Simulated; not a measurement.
# Sc8Pb4, a composed functional: a self-consistent calculation at fixed positions

Program: an electronic-structure code (development build), plane waves with its own PAW datasets. The cell is a known structure type with other elements put in, then strained and with its atoms displaced. It was generated, and needn't be a real material.

## Input

Lengths are in Å, energies in eV and positions fractional. Keys for the starting density, mixing and convergence are left out.

```yaml
crystal:
  lattice:
    - [7.386582, -0.036238, -0.059957]
    - [-0.024689, 5.025365, 0.010566]
    - [-0.074638, 0.019307, 9.309797]
  atoms:
    - { symbol: Sc, position: [0.988124, 0.254995, 0.665311] }
    - { symbol: Sc, position: [0.515198, 0.748615, 0.190194] }
    - { symbol: Sc, position: [0.501483, 0.261228, 0.826225] }
    - { symbol: Sc, position: [0.030014, 0.743634, 0.323663] }
    - { symbol: Sc, position: [0.867047, 0.257497, 0.080186] }
    - { symbol: Sc, position: [0.652891, 0.735009, 0.576496] }
    - { symbol: Sc, position: [0.357076, 0.234817, 0.419708] }
    - { symbol: Sc, position: [0.170934, 0.738629, 0.919012] }
    - { symbol: Pb, position: [0.278484, 0.276255, 0.111309] }
    - { symbol: Pb, position: [0.214788, 0.70711, 0.608457] }
    - { symbol: Pb, position: [0.741601, 0.263544, 0.387555] }
    - { symbol: Pb, position: [0.744765, 0.789662, 0.895928] }
kpoints:
  mp_grid: { grid: [3, 4, 2], shift: [0.5, 0.5, 0.5] }
magnetization:
  spin_polarized: false
scf:
  occupations: { method: fermi_dirac, width: 0.0345 }
  lower_state_search: "off"
hamiltonian:
  pseudopotentials: { kind: paw }
  xc: { exchange: { pbe: 0.39, rpbe: 0.61 }, correlation: pbe }
basis:
  ecutwfc: 420
```

## Result

- Free energy: -64772.1183 eV per cell, -5397.6765 eV per atom (its zero depends on the PAW datasets)
- Energy extrapolated to zero smearing: -64772.0730 eV per cell
- Valence electrons: 144
- k-points at the start of the run: 12
- Spin: not polarised

Electrons near each atom are the smooth valence density's integral over a sphere (radii in Å: Sc 1.40, Pb 1.40). The spheres may overlap, only waves up to 11 Å⁻¹ are summed, and the values aren't ionic charges.

| Atom | Electrons |
|---|---|
| Sc 1 | 9.32 |
| Sc 2 | 9.30 |
| Sc 3 | 9.30 |
| Sc 4 | 9.29 |
| Sc 5 | 9.35 |
| Sc 6 | 9.34 |
| Sc 7 | 9.41 |
| Sc 8 | 9.36 |
| Pb 9 | 12.20 |
| Pb 10 | 12.21 |
| Pb 11 | 12.19 |
| Pb 12 | 12.15 |

Long-wave Fourier components of the smooth valence density, as its integral over the cell times exp(-iG·r), in electrons:

| h k l | d, Å | Re | Im |
|---|---|---|---|
| 0 0 1 | 9.309 | -1.15 | -1.67 |
| 1 0 0 | 7.386 | -1.20 | -0.59 |
| 1 0 -1 | 5.832 | 0.12 | -3.02 |
| 1 0 1 | 5.741 | -1.65 | 2.57 |
| 0 1 0 | 5.025 | -5.35 | -0.56 |
| 0 0 2 | 4.654 | 6.59 | 0.70 |
| 0 1 1 | 4.429 | -9.28 | 0.13 |
| 0 1 -1 | 4.415 | 14.6 | -0.38 |
| 1 -1 0 | 4.174 | -2.39 | 2.06 |
| 1 1 0 | 4.136 | 0.70 | 7.61 |
| 1 0 -2 | 3.967 | 15.6 | 4.99 |
| 1 0 2 | 3.909 | -12.8 | -4.23 |
| 1 -1 -1 | 3.826 | 11.4 | 4.17 |
| 1 -1 1 | 3.791 | 6.11 | 4.05 |

This state isn't known to be the ground state.
